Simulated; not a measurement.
# Mn2Cl7Rb3Si, PBE: a self-consistent calculation at fixed positions

Program: an electronic-structure code (development build), plane waves with its own PAW datasets. The cell is a crystal's, with a point defect. It was generated, and needn't be a real material.

## Input

Lengths are in Å, energies in eV and positions fractional. Keys for the starting density, mixing and convergence are left out.

```yaml
crystal:
  lattice:
    - [-0.0008, 5.195379, -0.007686]
    - [5.29548, -0.0008, 0.050332]
    - [2.518042, 2.617034, -13.355843]
  atoms:
    - { symbol: Mn, position: [0.396265, 0.406421, 0.19839], spin: 4.5 }
    - { symbol: Mn, position: [0.596492, 0.598907, 0.796682], spin: 4.5 }
    - { symbol: Cl, position: [0.610451, 0.084048, 0.800661] }
    - { symbol: Cl, position: [0.090573, 0.604394, 0.797963] }
    - { symbol: Cl, position: [0.399814, 0.908754, 0.20107] }
    - { symbol: Cl, position: [0.89596, 0.415814, 0.20014] }
    - { symbol: Cl, position: [0.293574, 0.300154, 0.411227] }
    - { symbol: Cl, position: [0.702983, 0.700994, 0.592051] }
    - { symbol: Cl, position: [0.498765, 0.486304, 0.007087] }
    - { symbol: Rb, position: [0.006376, 0.995925, 0.000568] }
    - { symbol: Rb, position: [0.180595, 0.17791, 0.638729] }
    - { symbol: Rb, position: [0.816817, 0.831577, 0.360018] }
    - { symbol: Si, position: [0.71254, 0.359039, 0.562728] }
kpoints:
  mp_grid: { grid: [4, 4, 2], shift: [0.5, 0.0, 0.5] }
magnetization:
  spin_polarized: true
scf:
  occupations: { method: gaussian, width: 0.0472 }
hamiltonian:
  pseudopotentials: { kind: paw }
  xc: pbe
total_charge: -1
basis:
  ecutwfc: 420
```

## Result

- Free energy: -25798.3587 eV per cell, -1984.4891 eV per atom (its zero depends on the PAW datasets)
- Energy extrapolated to zero smearing: -25798.3577 eV per cell
- Valence electrons: 111
- k-points at the start of the run: 16
- Spin: collinear
- Total spin moment of the cell: about 7.2 μB

Electrons near each atom are the smooth valence density's integral over a sphere (radii in Å: Mn 1.40, Cl 1.28, Rb 1.40, Si 1.40). The spheres may overlap, only waves up to 11 Å⁻¹ are summed, and the values aren't ionic charges. The spin moments are the program's own, from other spheres that don't overlap.

| Atom | Electrons | Spin moment, μB |
|---|---|---|
| Mn 1 | 13.85 | 4.10 |
| Mn 2 | 13.88 | 3.99 |
| Cl 3 | 6.23 | 0.01 |
| Cl 4 | 6.24 | 0.04 |
| Cl 5 | 6.24 | 0.04 |
| Cl 6 | 6.25 | 0.04 |
| Cl 7 | 6.20 | -0.03 |
| Cl 8 | 6.47 | -0.06 |
| Cl 9 | 6.23 | 0.04 |
| Rb 10 | 7.43 | 0.00 |
| Rb 11 | 7.56 | -0.08 |
| Rb 12 | 7.47 | -0.02 |
| Si 13 | 3.71 | -0.27 |

Long-wave Fourier components of the smooth valence density, as its integral over the cell times exp(-iG·r), in electrons:

| h k l | d, Å | Re | Im |
|---|---|---|---|
| 0 0 1 | 13.375 | 6.62 | 1.30 |
| 0 0 2 | 6.688 | -24.1 | -3.54 |
| 0 1 0 | 5.213 | -19.1 | -1.73 |
| 0 1 1 | 5.175 | -15.2 | 2.13 |
| 1 0 1 | 5.103 | -18.1 | -2.52 |
| 1 0 0 | 5.097 | -17.9 | 2.37 |
| 0 1 -1 | 4.591 | 5.32 | 1.98 |
| 0 1 2 | 4.515 | 2.49 | -0.44 |
| 1 0 2 | 4.495 | 5.30 | 1.87 |
| 1 0 -1 | 4.483 | 6.48 | -2.32 |
| 0 0 3 | 4.458 | -14.2 | 0.33 |
| 0 1 -2 | 3.800 | 23.5 | -5.12 |
| 1 0 3 | 3.733 | 21.8 | 0.21 |
| 0 1 3 | 3.728 | 25.4 | 0.22 |

This state isn't known to be the ground state.
